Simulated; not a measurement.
# SnSe4Ag2Pb, PBE: a self-consistent calculation at fixed positions

Program: an electronic-structure code (development build), plane waves with its own PAW datasets. The cell is a known structure type with other elements put in, then strained and with its atoms displaced. It was generated, and needn't be a real material.

## Input

Lengths are in Å, energies in eV and positions fractional. Keys for the starting density, mixing and convergence are left out.

```yaml
crystal:
  lattice:
    - [0.027546, 6.038577, -0.026315]
    - [6.001346, 0.027546, 0.016475]
    - [2.998309, 3.058836, -5.979871]
  atoms:
    - { symbol: Sn, position: [0.457729, 0.545322, 0.015759] }
    - { symbol: Se, position: [0.384221, 0.402201, 0.723223] }
    - { symbol: Se, position: [0.632296, 0.131239, 0.304665] }
    - { symbol: Se, position: [0.863692, 0.893581, 0.760509] }
    - { symbol: Se, position: [0.124705, 0.591414, 0.297632] }
    - { symbol: Ag, position: [0.726492, 0.247193, 0.528389] }
    - { symbol: Ag, position: [0.221667, 0.75651, 0.499307] }
    - { symbol: Pb, position: [0.063989, 0.040466, 0.939991] }
kpoints:
  mp_grid: { grid: [4, 4, 3], shift: [0.0, 0.0, 0.0] }
magnetization:
  spin_polarized: false
scf:
  occupations: { method: fermi_dirac }
  lower_state_search: "off"
hamiltonian:
  pseudopotentials: { kind: paw }
  xc: pbe
basis:
  ecutwfc: 420
```

## Result

- Free energy: -54986.5162 eV per cell, -6873.3145 eV per atom (its zero depends on the PAW datasets)
- Energy extrapolated to zero smearing: -54986.4539 eV per cell
- Valence electrons: 130
- k-points at the start of the run: 26
- Spin: not polarised

Electrons near each atom are the smooth valence density's integral over a sphere (radii in Å: Sn 1.40, Se 1.40, Ag 1.40, Pb 1.40). The spheres may overlap, only waves up to 11 Å⁻¹ are summed, and the values aren't ionic charges.

| Atom | Electrons |
|---|---|
| Sn 1 | 12.29 |
| Se 2 | 15.30 |
| Se 3 | 15.04 |
| Se 4 | 15.20 |
| Se 5 | 15.32 |
| Ag 6 | 18.40 |
| Ag 7 | 18.18 |
| Pb 8 | 12.17 |

Long-wave Fourier components of the smooth valence density, as its integral over the cell times exp(-iG·r), in electrons:

| h k l | d, Å | Re | Im |
|---|---|---|---|
| 0 0 1 | 5.975 | -21.6 | 7.15 |
| 1 0 1 | 5.408 | -2.03 | -2.45 |
| 0 1 0 | 5.375 | -1.88 | -1.68 |
| 1 0 0 | 5.370 | -1.10 | -5.45 |
| 0 1 1 | 5.351 | 2.25 | 10.4 |
| 1 1 1 | 4.276 | -11.9 | -10.2 |
| 1 -1 0 | 4.237 | -11.6 | 5.24 |
| 1 1 2 | 3.481 | 31.2 | -44.8 |
| 1 1 0 | 3.474 | 45.0 | 45.8 |
| 1 -1 1 | 3.473 | 49.0 | 52.9 |
| 1 -1 -1 | 3.440 | 48.3 | -37.9 |
| 1 0 2 | 3.338 | -0.29 | 4.39 |
| 0 1 -1 | 3.327 | -0.28 | -2.48 |
| 1 0 -1 | 3.312 | 2.76 | -5.43 |

This state isn't known to be the ground state.
